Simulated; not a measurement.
# Cu4P2O10, a composed functional: a self-consistent calculation at fixed positions

Program: an electronic-structure code (development build), plane waves with its own PAW datasets. The cell is a known structure type with other elements put in, at an estimated volume. It was generated, and needn't be a real material.

## Input

Lengths are in Å, energies in eV and positions fractional. Keys for the starting density, mixing and convergence are left out.

```yaml
crystal:
  lattice:
    - [0.0, 5.32834856, 0.0]
    - [5.32834856, 0.0, 0.0]
    - [2.66417378, 2.66417378, -6.21956828]
  atoms:
    - { symbol: Cu, position: [0.5, 0.5, 0.0] }
    - { symbol: Cu, position: [0.5, 0.0, 0.5] }
    - { symbol: Cu, position: [0.0, 0.5, 0.0] }
    - { symbol: Cu, position: [0.5, 0.5, 0.5] }
    - { symbol: P, position: [0.875, 0.125, 0.75] }
    - { symbol: P, position: [0.125, 0.875, 0.25] }
    - { symbol: O, position: [0.3025, 0.8075, 0.385] }
    - { symbol: O, position: [0.8075, 0.8125, 0.885] }
    - { symbol: O, position: [0.8125, 0.8075, 0.385] }
    - { symbol: O, position: [0.8075, 0.3025, 0.885] }
    - { symbol: O, position: [0.6975, 0.1925, 0.615] }
    - { symbol: O, position: [0.1925, 0.6975, 0.115] }
    - { symbol: O, position: [0.1875, 0.1925, 0.615] }
    - { symbol: O, position: [0.1925, 0.1875, 0.115] }
    - { symbol: O, position: [0.625, 0.375, 0.25] }
    - { symbol: O, position: [0.375, 0.625, 0.75] }
kpoints:
  mp_grid: { grid: [4, 4, 3], shift: [0.0, 0.0, 0.0] }
magnetization:
  spin_polarized: false
scf:
  occupations: { method: fermi_dirac }
  lower_state_search: "off"
hamiltonian:
  pseudopotentials: { kind: paw }
  xc: { exchange: { rpw86: 0.78, slater: 0.22 }, correlation: pbe }
basis:
  ecutwfc: 420
```

## Result

- Free energy: -33680.5838 eV per cell, -2105.0365 eV per atom (its zero depends on the PAW datasets)
- Energy extrapolated to zero smearing: -33680.3673 eV per cell
- Valence electrons: 146
- k-points at the start of the run: 17
- Spin: not polarised

Electrons near each atom are the smooth valence density's integral over a sphere (radii in Å: Cu 1.40, P 1.39, O 0.95). The spheres may overlap, only waves up to 11 Å⁻¹ are summed, and the values aren't ionic charges.

| Atom | Electrons |
|---|---|
| Cu 1 | 18.91 |
| Cu 2 | 18.91 |
| Cu 3 | 18.91 |
| Cu 4 | 18.91 |
| P 5 | 9.38 |
| P 6 | 9.38 |
| O 7 | 5.88 |
| O 8 | 5.88 |
| O 9 | 5.88 |
| O 10 | 5.88 |
| O 11 | 5.88 |
| O 12 | 5.88 |
| O 13 | 5.88 |
| O 14 | 5.88 |
| O 15 | 5.54 |
| O 16 | 5.54 |

Long-wave Fourier components of the smooth valence density, as its integral over the cell times exp(-iG·r), in electrons:

| h k l | d, Å | Re | Im |
|---|---|---|---|
| 0 1 1 | 4.898 | -28.5 | 0.00 |
| 1 0 1 | 4.898 | 28.5 | 0.00 |
| 0 1 0 | 4.898 | -28.5 | 0.00 |
| 1 0 0 | 4.898 | -28.5 | 0.00 |
| 0 1 2 | 3.272 | -42.0 | 0.00 |
| 0 1 -1 | 3.272 | -42.0 | 0.00 |
| 1 0 2 | 3.272 | -42.0 | 0.00 |
| 1 0 -1 | 3.272 | 42.0 | 0.00 |
| 1 1 0 | 3.223 | 13.4 | 0.00 |
| 1 1 2 | 3.223 | -13.4 | 0.00 |
| 1 -1 1 | 3.223 | -13.4 | 0.00 |
| 1 -1 -1 | 3.223 | 13.4 | 0.00 |
| 0 0 2 | 3.110 | 50.6 | 0.00 |
| 0 2 1 | 2.664 | 10.3 | 0.00 |

This state isn't known to be the ground state.
